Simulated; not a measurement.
# Eu4Ga4S4B, PBE: a self-consistent calculation at fixed positions

Program: an electronic-structure code (development build), plane waves with its own PAW datasets. The cell is a crystal's, with a point defect. It was generated, and needn't be a real material.

## Input

Lengths are in Å, energies in eV and positions fractional. Keys for the starting density, mixing and convergence are left out.

```yaml
crystal:
  lattice:
    - [4.348443, -0.002307, 0.055548]
    - [-2.17622, 3.707465, -0.056436]
    - [0.221822, -0.13216, 17.550565]
  atoms:
    - { symbol: Eu, position: [0.992948, 0.998788, 0.002954] }
    - { symbol: Eu, position: [0.98475, 0.003037, 0.493128] }
    - { symbol: Eu, position: [0.997245, 0.011189, 0.256158] }
    - { symbol: Eu, position: [0.042526, 0.041367, 0.749972] }
    - { symbol: Ga, position: [0.631187, 0.261197, 0.161595] }
    - { symbol: Ga, position: [0.304316, 0.625376, 0.661404] }
    - { symbol: Ga, position: [0.642256, 0.340786, 0.344231] }
    - { symbol: Ga, position: [0.318898, 0.647335, 0.838158] }
    - { symbol: S, position: [0.33814, 0.683768, 0.118242] }
    - { symbol: S, position: [0.672631, 0.327033, 0.610534] }
    - { symbol: S, position: [0.349616, 0.687519, 0.382043] }
    - { symbol: S, position: [0.669273, 0.313577, 0.884288] }
    - { symbol: B, position: [0.324706, 0.712305, 0.557411] }
kpoints:
  mp_grid: { grid: [5, 5, 1], shift: [0.5, 0.0, 0.5] }
magnetization:
  spin_polarized: false
scf:
  occupations: { method: fermi_dirac, width: 0.0113 }
  lower_state_search: "off"
hamiltonian:
  pseudopotentials: { kind: paw }
  xc: pbe
total_charge: -1
basis:
  ecutwfc: 420
```

## Result

- Free energy: -53927.2685 eV per cell, -4148.2514 eV per atom (its zero depends on the PAW datasets)
- Energy extrapolated to zero smearing: -53927.2517 eV per cell
- Valence electrons: 148
- k-points at the start of the run: 13
- Spin: not polarised

Electrons near each atom are the smooth valence density's integral over a sphere (radii in Å: Eu 1.40, Ga 1.40, S 1.32, B 1.15). The spheres may overlap, only waves up to 11 Å⁻¹ are summed, and the values aren't ionic charges.

| Atom | Electrons |
|---|---|
| Eu 1 | 14.74 |
| Eu 2 | 14.79 |
| Eu 3 | 14.89 |
| Eu 4 | 14.97 |
| Ga 5 | 12.18 |
| Ga 6 | 12.55 |
| Ga 7 | 12.15 |
| Ga 8 | 12.09 |
| S 9 | 5.32 |
| S 10 | 5.26 |
| S 11 | 5.32 |
| S 12 | 5.28 |
| B 13 | 2.74 |

Long-wave Fourier components of the smooth valence density, as its integral over the cell times exp(-iG·r), in electrons:

| h k l | d, Å | Re | Im |
|---|---|---|---|
| 0 0 1 | 17.545 | -3.96 | 0.01 |
| 0 0 2 | 8.772 | -16.5 | 0.53 |
| 0 0 3 | 5.848 | -0.12 | -1.29 |
| 0 0 4 | 4.386 | 7.19 | -2.37 |
| 1 -1 0 | 3.751 | 16.8 | 5.24 |
| 1 0 0 | 3.749 | 16.2 | -6.06 |
| 0 1 0 | 3.706 | 19.4 | -5.27 |
| 1 -1 1 | 3.691 | -22.5 | -1.14 |
| 1 0 1 | 3.677 | 24.7 | 4.25 |
| 1 0 -1 | 3.655 | -24.6 | -3.13 |
| 1 -1 -1 | 3.646 | 19.8 | -0.22 |
| 0 1 -1 | 3.637 | 21.9 | 5.78 |
| 0 1 1 | 3.615 | -15.2 | -8.93 |
| 0 0 5 | 3.509 | 0.40 | 0.00 |

This state isn't known to be the ground state.
